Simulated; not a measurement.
# NdB6, r2SCAN: a self-consistent calculation at fixed positions

Program: an electronic-structure code (development build), plane waves with its own PAW datasets. The cell is strained, with displaced atoms. It was generated, and needn't be a real material.

## Input

Lengths are in Å, energies in eV and positions fractional. Keys for the starting density, mixing and convergence are left out.

```yaml
crystal:
  lattice:
    - [4.070605, -0.055772, 0.007652]
    - [-0.055772, 3.989528, -0.076096]
    - [0.007652, -0.076096, 4.137297]
  atoms:
    - { symbol: Nd, position: [0.004181, 0.009922, 0.012966] }
    - { symbol: B, position: [0.251622, 0.488248, 0.480136] }
    - { symbol: B, position: [0.533252, 0.229196, 0.507905] }
    - { symbol: B, position: [0.785508, 0.446039, 0.491962] }
    - { symbol: B, position: [0.50318, 0.807207, 0.490654] }
    - { symbol: B, position: [0.528414, 0.543221, 0.13745] }
    - { symbol: B, position: [0.515752, 0.521353, 0.781026] }
kpoints:
  mp_grid: { grid: [5, 5, 4], shift: [0.5, 0.0, 0.5] }
magnetization:
  spin_polarized: true
scf:
  occupations: { method: fermi_dirac, width: 0.0288 }
hamiltonian:
  pseudopotentials: { kind: paw }
  xc: r2scan
basis:
  ecutwfc: 500
```

## Result

- Free energy: -8284.6771 eV per cell, -1183.5253 eV per atom (its zero depends on the PAW datasets)
- Energy extrapolated to zero smearing: -8284.6734 eV per cell
- Valence electrons: 32
- k-points at the start of the run: 50
- Spin: collinear
- Total spin moment of the cell: about 3.5 μB

Electrons near each atom are the smooth valence density's integral over a sphere (radii in Å: Nd 1.40, B 1.15). The spheres may overlap, only waves up to 11 Å⁻¹ are summed, and the values aren't ionic charges. The spin moments are the program's own, from other spheres that don't overlap.

| Atom | Electrons | Spin moment, μB |
|---|---|---|
| Nd 1 | 11.57 | 3.32 |
| B 2 | 3.80 | 0.00 |
| B 3 | 4.33 | 0.00 |
| B 4 | 3.94 | 0.00 |
| B 5 | 3.69 | 0.00 |
| B 6 | 3.55 | 0.00 |
| B 7 | 4.21 | 0.00 |

Long-wave Fourier components of the smooth valence density, as the integral over the cell of the density times exp(-iG·r), in electrons:

| h k l | d, Å | Re | Im |
|---|---|---|---|
| 0 0 1 | 4.135 | 2.49 | -0.65 |
| 1 0 0 | 4.069 | 1.35 | 0.76 |
| 0 1 0 | 3.986 | 1.97 | -0.71 |
| 0 1 -1 | 2.925 | 7.08 | 1.36 |
| 1 0 1 | 2.905 | 7.55 | -1.21 |
| 1 0 -1 | 2.896 | 7.68 | 0.62 |
| 1 -1 0 | 2.888 | 7.47 | 0.60 |
| 0 1 1 | 2.818 | 6.98 | -0.05 |
| 1 1 0 | 2.809 | 8.15 | -1.28 |
| 1 -1 1 | 2.401 | 7.04 | 0.11 |
| 1 1 -1 | 2.350 | 5.59 | -0.81 |
| 1 -1 -1 | 2.336 | 6.17 | 0.23 |
| 1 1 1 | 2.298 | 5.04 | -0.82 |
| 0 0 2 | 2.067 | 5.39 | -0.70 |

This state isn't known to be the ground state. An open f shell has many self-consistent states, and a run often ends in a higher one.
